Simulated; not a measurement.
# BaHo2NiO5, r2SCAN: a self-consistent calculation at fixed positions

Program: an electronic-structure code (development build), plane waves with its own PAW datasets. The cell is a known structure type with other elements put in, at an estimated volume. It was generated, and needn't be a real material.

## Input

Lengths are in Å, energies in eV and positions fractional. Keys for the starting density, mixing and convergence are left out.

```yaml
crystal:
  lattice:
    - [0.0, 5.84451, 0.0]
    - [3.760035, 0.0, 0.0]
    - [1.880017, 2.922255, -5.794642]
  atoms:
    - { symbol: Ba, position: [0.0, 0.0, 0.0] }
    - { symbol: Ho, position: [0.7033, 0.2033, 0.5934], spin: 4.0 }
    - { symbol: Ho, position: [0.2967, 0.7967, 0.4066], spin: 4.0 }
    - { symbol: Ni, position: [0.5, 0.5, 0.0], spin: 2.0 }
    - { symbol: O, position: [0.5, 0.0, 0.0] }
    - { symbol: O, position: [0.109, 0.351, 0.298] }
    - { symbol: O, position: [0.593, 0.351, 0.298] }
    - { symbol: O, position: [0.891, 0.649, 0.702] }
    - { symbol: O, position: [0.407, 0.649, 0.702] }
kpoints:
  mp_grid: { grid: [4, 5, 3], shift: [0.5, 0.5, 0.0] }
magnetization:
  spin_polarized: true
scf:
  occupations: { method: fermi_dirac }
hamiltonian:
  pseudopotentials: { kind: paw }
  xc: r2scan
basis:
  ecutwfc: 500
```

## Result

- Free energy: -37330.6511 eV per cell, -4147.8501 eV per atom (its zero depends on the PAW datasets)
- Energy extrapolated to zero smearing: -37330.6506 eV per cell
- Valence electrons: 100
- k-points at the start of the run: 30 (the crystal's symmetry wasn't imposed)
- Spin: collinear
- Total spin moment of the cell: about 10.0 μB

Electrons near each atom are the smooth valence density's integral over a sphere (radii in Å: Ba 1.40, Ho 1.40, Ni 1.38, O 0.95). The spheres may overlap, only waves up to 11 Å⁻¹ are summed, and the values aren't ionic charges. The spin moments are the program's own, from other spheres that don't overlap.

| Atom | Electrons | Spin moment, μB |
|---|---|---|
| Ba 1 | 7.34 | 0.00 |
| Ho 2 | 18.85 | 3.94 |
| Ho 3 | 18.85 | 3.94 |
| Ni 4 | 17.85 | 1.58 |
| O 5 | 5.83 | 0.07 |
| O 6 | 5.69 | 0.07 |
| O 7 | 5.69 | 0.07 |
| O 8 | 5.69 | 0.07 |
| O 9 | 5.69 | 0.07 |

Long-wave Fourier components of the smooth valence density, as its integral over the cell times exp(-iG·r), in electrons:

| h k l | d, Å | Re | Im |
|---|---|---|---|
| 0 0 1 | 5.795 | -7.58 | 0.00 |
| 1 0 0 | 5.218 | -25.8 | 0.00 |
| 1 0 1 | 5.218 | -25.8 | 0.00 |
| 0 1 0 | 3.576 | -8.23 | 0.00 |
| 0 1 1 | 3.576 | -8.23 | 0.00 |
| 1 0 2 | 3.223 | 7.86 | 0.00 |
| 1 0 -1 | 3.223 | 7.86 | 0.00 |
| 1 1 1 | 3.162 | -14.2 | 0.01 |
| 1 -1 0 | 3.162 | -14.2 | -0.01 |
| 2 0 1 | 2.922 | 29.4 | 0.00 |
| 0 0 2 | 2.897 | 16.3 | 0.00 |
| 1 1 0 | 2.776 | 32.5 | 0.00 |
| 1 -1 1 | 2.776 | 32.5 | 0.00 |
| 1 1 2 | 2.776 | 32.5 | 0.00 |

This state isn't known to be the ground state. An open f shell has many self-consistent states, and a run often ends in a higher one.
